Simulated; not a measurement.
# ScSe, PBE: a self-consistent calculation at fixed positions

Program: an electronic-structure code (development build), plane waves with its own PAW datasets. The cell is a known structure type with other elements put in, at an estimated volume. It was generated, and needn't be a real material.

## Input

Lengths are in Å, energies in eV and positions fractional. Keys for the starting density, mixing and convergence are left out.

```yaml
crystal:
  lattice:
    - [3.241586, 0.0, 0.0]
    - [-1.620793, 2.807299, 0.0]
    - [0.0, 0.0, 5.021606]
  atoms:
    - { symbol: Sc, position: [0.3333, 0.6667, 0.5] }
    - { symbol: Se, position: [0.0, 0.0, 0.0] }
kpoints:
  mp_grid: { grid: [6, 6, 4], shift: [0.0, 0.0, 0.5] }
magnetization:
  spin_polarized: false
scf:
  occupations: { method: fermi_dirac }
  lower_state_search: "off"
hamiltonian:
  pseudopotentials: { kind: paw }
  xc: pbe
basis:
  ecutwfc: 420
```

## Result

- Free energy: -7605.9776 eV per cell, -3802.9888 eV per atom (its zero depends on the PAW datasets)
- Energy extrapolated to zero smearing: -7605.9419 eV per cell
- Valence electrons: 27
- k-points at the start of the run: 26
- Spin: not polarised

Electrons near each atom are the smooth valence density's integral over a sphere (radii in Å: Sc 1.40, Se 1.40). The spheres may overlap, only waves up to 11 Å⁻¹ are summed, and the values aren't ionic charges.

| Atom | Electrons |
|---|---|
| Sc 1 | 9.43 |
| Se 2 | 14.87 |

Long-wave Fourier components of the smooth valence density, as the integral over the cell of the density times exp(-iG·r), in electrons:

| h k l | d, Å | Re | Im |
|---|---|---|---|
| 0 0 1 | 5.022 | 5.08 | 0.00 |
| 0 1 0 | 2.807 | 7.41 | 5.08 |
| 1 0 0 | 2.807 | 7.41 | -5.08 |
| 1 -1 0 | 2.807 | 7.41 | 5.08 |
| 0 0 2 | 2.511 | 15.0 | 0.00 |
| 0 1 1 | 2.450 | 11.9 | -4.49 |
| 0 1 -1 | 2.450 | 11.9 | -4.49 |
| 1 0 1 | 2.450 | 11.9 | 4.49 |
| 1 0 -1 | 2.450 | 11.9 | 4.49 |
| 1 -1 1 | 2.450 | 11.9 | -4.49 |
| 1 -1 -1 | 2.450 | 11.9 | -4.49 |
| 0 1 2 | 1.871 | 5.34 | 3.26 |
| 0 1 -2 | 1.871 | 5.34 | 3.26 |
| 1 0 2 | 1.871 | 5.34 | -3.26 |

This state isn't known to be the ground state.
